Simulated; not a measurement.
# Cs2AgAuBr6, revPBE0: a self-consistent calculation at fixed positions

Program: an electronic-structure code (development build), plane waves with its own PAW datasets. The cell is a known structure type with other elements put in, at an estimated volume. It was generated, and needn't be a real material.

## Input

Lengths are in Å, energies in eV and positions fractional. Keys for the starting density, mixing and convergence are left out.

```yaml
crystal:
  lattice:
    - [0.0, 5.341025, 5.341025]
    - [5.341025, 0.0, 5.341025]
    - [5.341025, 5.341025, 0.0]
  atoms:
    - { symbol: Cs, position: [0.25, 0.25, 0.25] }
    - { symbol: Cs, position: [0.75, 0.75, 0.75] }
    - { symbol: Ag, position: [0.5, 0.5, 0.5] }
    - { symbol: Au, position: [0.0, 0.0, 0.0] }
    - { symbol: Br, position: [0.76, 0.24, 0.24] }
    - { symbol: Br, position: [0.24, 0.76, 0.24] }
    - { symbol: Br, position: [0.24, 0.76, 0.76] }
    - { symbol: Br, position: [0.76, 0.24, 0.76] }
    - { symbol: Br, position: [0.24, 0.24, 0.76] }
    - { symbol: Br, position: [0.76, 0.76, 0.24] }
kpoints:
  mp_grid: { grid: [2, 2, 2], shift: [0, 0, 0] }
magnetization:
  spin_polarized: false
scf:
  occupations: { method: fermi_dirac }
hamiltonian:
  pseudopotentials: { kind: paw }
  xc: revpbe0
basis:
  ecutwfc: 420
```

## Result

The hybrid ran on the mesh above. Its free energy and density were then corrected to a 3×3×3 mesh, by adding the change that a revPBE run showed between the two meshes.

- Free energy: -48852.2347 eV per cell, -4885.2235 eV per atom (its zero depends on the PAW datasets)
- Valence electrons: 98
- k-points at the start of the run: 3
- Spin: not polarised

Electrons near each atom are the smooth valence density's integral over a sphere (radii in Å: Cs 1.40, Ag 1.40, Au 1.40, Br 1.40). The spheres may overlap, only waves up to 11 Å⁻¹ are summed, and the values aren't ionic charges.

| Atom | Electrons |
|---|---|
| Cs 1 | 6.70 |
| Cs 2 | 6.70 |
| Ag 3 | 17.91 |
| Au 4 | 17.88 |
| Br 5 | 6.13 |
| Br 6 | 6.13 |
| Br 7 | 6.13 |
| Br 8 | 6.13 |
| Br 9 | 6.13 |
| Br 10 | 6.13 |

Long-wave Fourier components of the smooth valence density, as its integral over the cell times exp(-iG·r), in electrons:

| h k l | d, Å | Re | Im |
|---|---|---|---|
| 0 0 1 | 6.167 | 1.82 | 0.00 |
| 0 1 0 | 6.167 | 1.82 | 0.00 |
| 1 0 0 | 6.167 | 1.82 | 0.00 |
| 1 1 1 | 6.167 | 1.82 | 0.00 |
| 0 1 1 | 5.341 | 30.9 | 0.00 |
| 1 0 1 | 5.341 | 30.9 | 0.00 |
| 1 1 0 | 5.341 | 30.9 | 0.00 |
| 0 1 -1 | 3.777 | 28.8 | 0.00 |
| 1 0 -1 | 3.777 | 28.8 | 0.00 |
| 1 1 2 | 3.777 | 28.8 | 0.00 |
| 1 2 1 | 3.777 | 28.8 | 0.00 |
| 1 -1 0 | 3.777 | 28.8 | 0.00 |
| 2 1 1 | 3.777 | 28.8 | 0.00 |
| 0 1 2 | 3.221 | -1.32 | 0.00 |

This state isn't known to be the ground state.
